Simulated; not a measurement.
# F4Cu4O4H4, r2SCAN: a self-consistent calculation at fixed positions

Program: an electronic-structure code (development build), plane waves with its own PAW datasets. The cell is strained, with displaced atoms. It was generated, and needn't be a real material.

## Input

Lengths are in Å, energies in eV and positions fractional. Keys for the starting density, mixing and convergence are left out.

```yaml
crystal:
  lattice:
    - [5.229291, -0.146957, -0.042436]
    - [-0.176759, 6.509255, -0.054835]
    - [-1.985118, 0.014537, 4.560037]
  atoms:
    - { symbol: F, position: [0.377912, 0.403638, 0.715435] }
    - { symbol: F, position: [0.135858, 0.888364, 0.283784] }
    - { symbol: F, position: [0.637766, 0.60793, 0.274838] }
    - { symbol: F, position: [0.876157, 0.106089, 0.73213] }
    - { symbol: Cu, position: [0.253742, 0.142355, 0.987382] }
    - { symbol: Cu, position: [0.237055, 0.635527, 0.008433] }
    - { symbol: Cu, position: [0.742655, 0.867865, 0.002705] }
    - { symbol: Cu, position: [0.762072, 0.381839, 0.006967] }
    - { symbol: O, position: [0.179224, 0.367701, 0.182565] }
    - { symbol: O, position: [0.341096, 0.838359, 0.850107] }
    - { symbol: O, position: [0.831727, 0.633901, 0.809004] }
    - { symbol: O, position: [0.67765, 0.158317, 0.153506] }
    - { symbol: H, position: [0.225262, 0.378119, 0.367363] }
    - { symbol: H, position: [0.282135, 0.874195, 0.623465] }
    - { symbol: H, position: [0.782195, 0.62668, 0.620252] }
    - { symbol: H, position: [0.722534, 0.13221, 0.386609] }
kpoints:
  mp_grid: { grid: [4, 3, 4], shift: [0.0, 0.5, 0.0] }
magnetization:
  spin_polarized: false
scf:
  occupations: { method: fermi_dirac, width: 0.0393 }
  lower_state_search: "off"
hamiltonian:
  pseudopotentials: { kind: paw }
  xc: r2scan
basis:
  ecutwfc: 500
```

## Result

- Free energy: -32097.0051 eV per cell, -2006.0628 eV per atom (its zero depends on the PAW datasets)
- Energy extrapolated to zero smearing: -32096.9819 eV per cell
- Valence electrons: 132
- k-points at the start of the run: 26
- Spin: not polarised

Electrons near each atom are the smooth valence density's integral over a sphere (radii in Å: F 0.96, Cu 1.40, O 0.95, H 0.66). The spheres may overlap, only waves up to 11 Å⁻¹ are summed, and the values aren't ionic charges.

| Atom | Electrons |
|---|---|
| F 1 | 6.72 |
| F 2 | 6.72 |
| F 3 | 6.73 |
| F 4 | 6.74 |
| Cu 5 | 18.87 |
| Cu 6 | 19.40 |
| Cu 7 | 18.81 |
| Cu 8 | 19.30 |
| O 9 | 6.01 |
| O 10 | 5.89 |
| O 11 | 5.99 |
| O 12 | 5.84 |
| H 13 | 1.43 |
| H 14 | 0.83 |
| H 15 | 1.37 |
| H 16 | 0.77 |

Long-wave Fourier components of the smooth valence density, as its integral over the cell times exp(-iG·r), in electrons:

| h k l | d, Å | Re | Im |
|---|---|---|---|
| 0 1 0 | 6.501 | -3.60 | 1.27 |
| 1 0 0 | 4.772 | 1.13 | 0.21 |
| 0 0 1 | 4.543 | 70.0 | -0.49 |
| 1 0 -1 | 4.270 | 0.36 | 0.69 |
| 1 -1 0 | 3.957 | 5.16 | 0.00 |
| 0 1 -1 | 3.756 | -1.59 | -1.30 |
| 1 1 0 | 3.745 | 4.11 | -0.75 |
| 0 1 1 | 3.693 | 0.35 | 1.78 |
| 1 -1 -1 | 3.627 | -4.69 | -1.47 |
| 1 1 -1 | 3.514 | -5.13 | 0.43 |
| 0 2 0 | 3.251 | -4.74 | 0.17 |
| 1 0 1 | 2.775 | 0.67 | 0.24 |
| 1 -2 0 | 2.761 | 25.2 | 5.95 |
| 0 2 -1 | 2.666 | -11.0 | -0.77 |

This state isn't known to be the ground state.
